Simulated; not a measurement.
# Al2S8P2, PBE: a self-consistent calculation at fixed positions

Program: an electronic-structure code (development build), plane waves with its own PAW datasets. The cell matches entry 1528186 of the Crystallography Open Database, at 0.993 times its volume per atom.

## Input

Lengths are in Å, energies in eV and positions fractional. Keys for the starting density, mixing and convergence are left out.

```yaml
crystal:
  lattice:
    - [5.596431, 0.0, 0.0]
    - [0.0, 5.656286, 0.0]
    - [0.0, 0.0, 9.028111]
  atoms:
    - { symbol: Al, position: [0.5, 0.0, 0.5] }
    - { symbol: S, position: [0.2, 0.26, 0.125] }
    - { symbol: S, position: [0.8, 0.74, 0.125] }
    - { symbol: S, position: [0.2, 0.74, 0.875] }
    - { symbol: S, position: [0.8, 0.26, 0.875] }
    - { symbol: Al, position: [0.0, 0.0, 0.0] }
    - { symbol: S, position: [0.74, 0.8, 0.63] }
    - { symbol: S, position: [0.26, 0.2, 0.63] }
    - { symbol: S, position: [0.74, 0.2, 0.37] }
    - { symbol: S, position: [0.26, 0.8, 0.37] }
    - { symbol: P, position: [0.0, 0.5, 0.0] }
    - { symbol: P, position: [0.0, 0.0, 0.5] }
kpoints:
  mp_grid: { grid: [3, 3, 2], shift: [0.0, 0.5, 0.5] }
magnetization:
  spin_polarized: false
scf:
  occupations: { method: fermi_dirac }
  lower_state_search: "off"
hamiltonian:
  pseudopotentials: { kind: paw }
  xc: pbe
basis:
  ecutwfc: 420
```

## Result

- Free energy: -9808.1423 eV per cell, -817.3452 eV per atom (its zero depends on the PAW datasets)
- Energy extrapolated to zero smearing: -9808.1422 eV per cell
- Valence electrons: 64
- k-points at the start of the run: 4
- Spin: not polarised

Electrons near each atom are the smooth valence density's integral over a sphere (radii in Å: Al 1.40, S 1.32, P 1.39). The spheres may overlap, only waves up to 11 Å⁻¹ are summed, and the values aren't ionic charges.

| Atom | Electrons |
|---|---|
| Al 1 | 3.32 |
| S 2 | 5.50 |
| S 3 | 5.50 |
| S 4 | 5.50 |
| S 5 | 5.50 |
| Al 6 | 2.99 |
| S 7 | 5.43 |
| S 8 | 5.43 |
| S 9 | 5.43 |
| S 10 | 5.43 |
| P 11 | 5.39 |
| P 12 | 4.92 |

Long-wave Fourier components of the smooth valence density, as its integral over the cell times exp(-iG·r), in electrons:

| h k l | d, Å | Re | Im |
|---|---|---|---|
| 0 0 1 | 9.028 | 0.52 | 0.00 |
| 0 1 0 | 5.656 | 8.26 | 0.00 |
| 1 0 0 | 5.596 | 11.8 | 0.00 |
| 0 1 1 | 4.793 | -10.8 | 0.00 |
| 0 1 -1 | 4.793 | -10.8 | 0.00 |
| 1 0 1 | 4.757 | 7.51 | 0.00 |
| 1 0 -1 | 4.757 | 7.51 | 0.00 |
| 0 0 2 | 4.514 | 7.98 | 0.00 |
| 1 1 0 | 3.978 | -0.66 | 0.00 |
| 1 -1 0 | 3.978 | -0.66 | 0.00 |
| 1 1 1 | 3.640 | -2.62 | -0.26 |
| 1 1 -1 | 3.640 | -2.62 | 0.26 |
| 1 -1 1 | 3.640 | -2.62 | 0.26 |
| 1 -1 -1 | 3.640 | -2.62 | -0.26 |

This state isn't known to be the ground state.
